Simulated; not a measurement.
# Se4Nb2Zn, BLYP +U: a self-consistent calculation at fixed positions

Program: an electronic-structure code (development build), plane waves with its own PAW datasets. The cell is a known structure type with other elements put in, at an estimated volume. It was generated, and needn't be a real material.

## Input

Lengths are in Å, energies in eV and positions fractional. Keys for the starting density, mixing and convergence are left out.

```yaml
crystal:
  lattice:
    - [0.0, 5.440641, 0.0]
    - [5.440641, 0.0, 0.0]
    - [2.720321, 2.720321, -5.439689]
  atoms:
    - { symbol: Se, position: [0.35, 0.39, 0.74] }
    - { symbol: Se, position: [0.61, 0.09, 0.26] }
    - { symbol: Se, position: [0.91, 0.87, 0.74] }
    - { symbol: Se, position: [0.13, 0.65, 0.26] }
    - { symbol: Nb, position: [0.75, 0.25, 0.5], spin: 1, spin_axis: [-0.99411, 0.10349, 0.03224] }
    - { symbol: Zn, position: [0.0, 0.0, 0.0] }
    - { symbol: Nb, position: [0.5, 0.5, 0.0], spin: 1, spin_axis: [-0.24395, 0.20662, 0.94752] }
kpoints:
  mp_grid: { grid: [4, 4, 4], shift: [0.0, 0.0, 0.0] }
magnetization:
  noncollinear: true
  spin_orbit: false
scf:
  occupations: { method: fermi_dirac, width: 0.0928 }
hamiltonian:
  pseudopotentials: { kind: paw }
  xc: blyp
  hubbard:
    projectors: all-electron-ortho-atomic
    sites: [{ species: Nb, l: d, u_eff: 2.85 }]
basis:
  ecutwfc: 420
```

## Result

- Free energy: -34375.6666 eV per cell, -4910.8095 eV per atom (its zero depends on the PAW datasets)
- Energy extrapolated to zero smearing: -34375.6544 eV per cell
- Valence electrons: 102
- k-points at the start of the run: 64
- Spin: spinor wavefunctions
- Total spin moment of the cell: about (-3.1, 0.8, 2.4) μB

Electrons near each atom are the smooth valence density's integral over a sphere (radii in Å: Se 1.40, Nb 1.40, Zn 1.40). The spheres may overlap, only waves up to 11 Å⁻¹ are summed, and the values aren't ionic charges. The spin moments are the program's own, under a smooth weight round each atom that overlaps its neighbours', so an atom can show some of a neighbour's spin and they needn't add up to the total.

| Atom | Electrons | Spin moment (x, y, z), μB |
|---|---|---|
| Se 1 | 15.35 | -0.02, 0.01, 0.02 |
| Se 2 | 15.35 | -0.02, 0.01, 0.02 |
| Se 3 | 15.35 | -0.02, 0.01, 0.02 |
| Se 4 | 15.35 | -0.02, 0.01, 0.02 |
| Nb 5 | 11.50 | -0.98, 0.24, 0.75 |
| Zn 6 | 11.70 | -0.04, 0.01, 0.03 |
| Nb 7 | 11.54 | -0.96, 0.24, 0.78 |

Eigenvalues of the Hubbard occupation matrices (spin and orbital together):

- Nb 5 4d: 0.11 0.14 0.26 0.26 0.27 0.40 0.40 0.42 0.91 0.92
- Nb 7 4d: 0.11 0.14 0.26 0.26 0.26 0.38 0.38 0.45 0.90 0.94

Long-wave Fourier components of the smooth valence density, as its integral over the cell times exp(-iG·r), in electrons:

| h k l | d, Å | Re | Im |
|---|---|---|---|
| 0 0 1 | 5.440 | 6.98 | 0.00 |
| 0 1 1 | 4.866 | 2.73 | 4.81 |
| 1 0 1 | 4.866 | 2.73 | -4.81 |
| 0 1 0 | 4.866 | 2.73 | -4.81 |
| 1 0 0 | 4.866 | 2.73 | 4.81 |
| 1 -1 0 | 3.847 | 8.78 | 0.00 |
| 1 1 1 | 3.847 | 8.78 | 0.00 |
| 1 1 2 | 3.141 | 22.9 | -44.3 |
| 1 -1 1 | 3.141 | 22.9 | 44.3 |
| 1 -1 -1 | 3.141 | 22.9 | -44.3 |
| 1 1 0 | 3.141 | 22.9 | 44.3 |
| 0 1 2 | 3.018 | -0.52 | -10.3 |
| 1 0 2 | 3.018 | -0.52 | 10.3 |
| 0 1 -1 | 3.018 | -0.52 | 10.3 |

This state isn't known to be the ground state.
